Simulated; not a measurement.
# Zr4C2S2, a composed functional: a self-consistent calculation at fixed positions

Program: an electronic-structure code (development build), plane waves with its own PAW datasets. The cell matches entry 9008972 of the Crystallography Open Database, at 0.994 times its volume per atom.

## Input

Lengths are in Å, energies in eV and positions fractional. Keys for the starting density, mixing and convergence are left out.

```yaml
crystal:
  lattice:
    - [1.694582, 2.9351, 0.0]
    - [-1.694582, 2.9351, 0.0]
    - [0.0, 0.0, 12.085622]
  atoms:
    - { symbol: Zr, position: [0.33333, 0.33334, 0.099] }
    - { symbol: Zr, position: [0.66666, 0.66667, 0.599] }
    - { symbol: Zr, position: [0.33333, 0.33334, 0.401] }
    - { symbol: Zr, position: [0.66667, 0.66667, 0.901] }
    - { symbol: C, position: [0.0, 0.0, 0.0] }
    - { symbol: C, position: [0.0, 0.0, 0.5] }
    - { symbol: S, position: [0.66667, 0.66666, 0.25] }
    - { symbol: S, position: [0.33334, 0.33333, 0.75] }
kpoints:
  mp_grid: { grid: [4, 4, 1], shift: [0, 0, 0] }
magnetization:
  spin_polarized: false
scf:
  occupations: { method: fermi_dirac }
hamiltonian:
  pseudopotentials: { kind: paw }
  xc:
    exchange: hjs_pbesol
    correlation: pbesol
    exx: { coeff: 0.303, omega: 0.178 }
basis:
  ecutwfc: 420
```

## Result

The hybrid ran on the mesh above. Its free energy and density were then corrected to a 6×6×2 mesh, by adding the change that a PBEsol run showed between the two meshes.

- Free energy: -18892.4424 eV per cell, -2361.5553 eV per atom (its zero depends on the PAW datasets)
- Valence electrons: 68
- k-points at the start of the run: 4
- Spin: not polarised

Electrons near each atom are the smooth valence density's integral over a sphere (radii in Å: Zr 1.40, C 1.06, S 1.32). The spheres may overlap, only waves up to 11 Å⁻¹ are summed, and the values aren't ionic charges.

| Atom | Electrons |
|---|---|
| Zr 1 | 10.25 |
| Zr 2 | 10.25 |
| Zr 3 | 10.25 |
| Zr 4 | 10.25 |
| C 5 | 3.94 |
| C 6 | 3.94 |
| S 7 | 5.58 |
| S 8 | 5.58 |

Long-wave Fourier components of the smooth valence density, as its integral over the cell times exp(-iG·r), in electrons:

| h k l | d, Å | Re | Im |
|---|---|---|---|
| 0 0 2 | 6.043 | 10.1 | 0.00 |
| 0 0 4 | 3.021 | -8.41 | 0.00 |
| 0 1 0 | 2.935 | -9.21 | 0.00 |
| 1 0 0 | 2.935 | -9.21 | 0.00 |
| 1 1 0 | 2.935 | -9.21 | 0.00 |
| 0 1 1 | 2.852 | -7.00 | 0.00 |
| 0 1 -1 | 2.852 | 7.00 | 0.00 |
| 1 0 1 | 2.852 | -7.00 | 0.00 |
| 1 0 -1 | 2.852 | 7.00 | 0.00 |
| 1 1 1 | 2.852 | 7.00 | 0.00 |
| 1 1 -1 | 2.852 | -7.00 | 0.00 |
| 0 1 2 | 2.640 | 2.95 | 0.00 |
| 0 1 -2 | 2.640 | 2.95 | 0.00 |
| 1 0 2 | 2.640 | 2.95 | 0.00 |

This state isn't known to be the ground state.
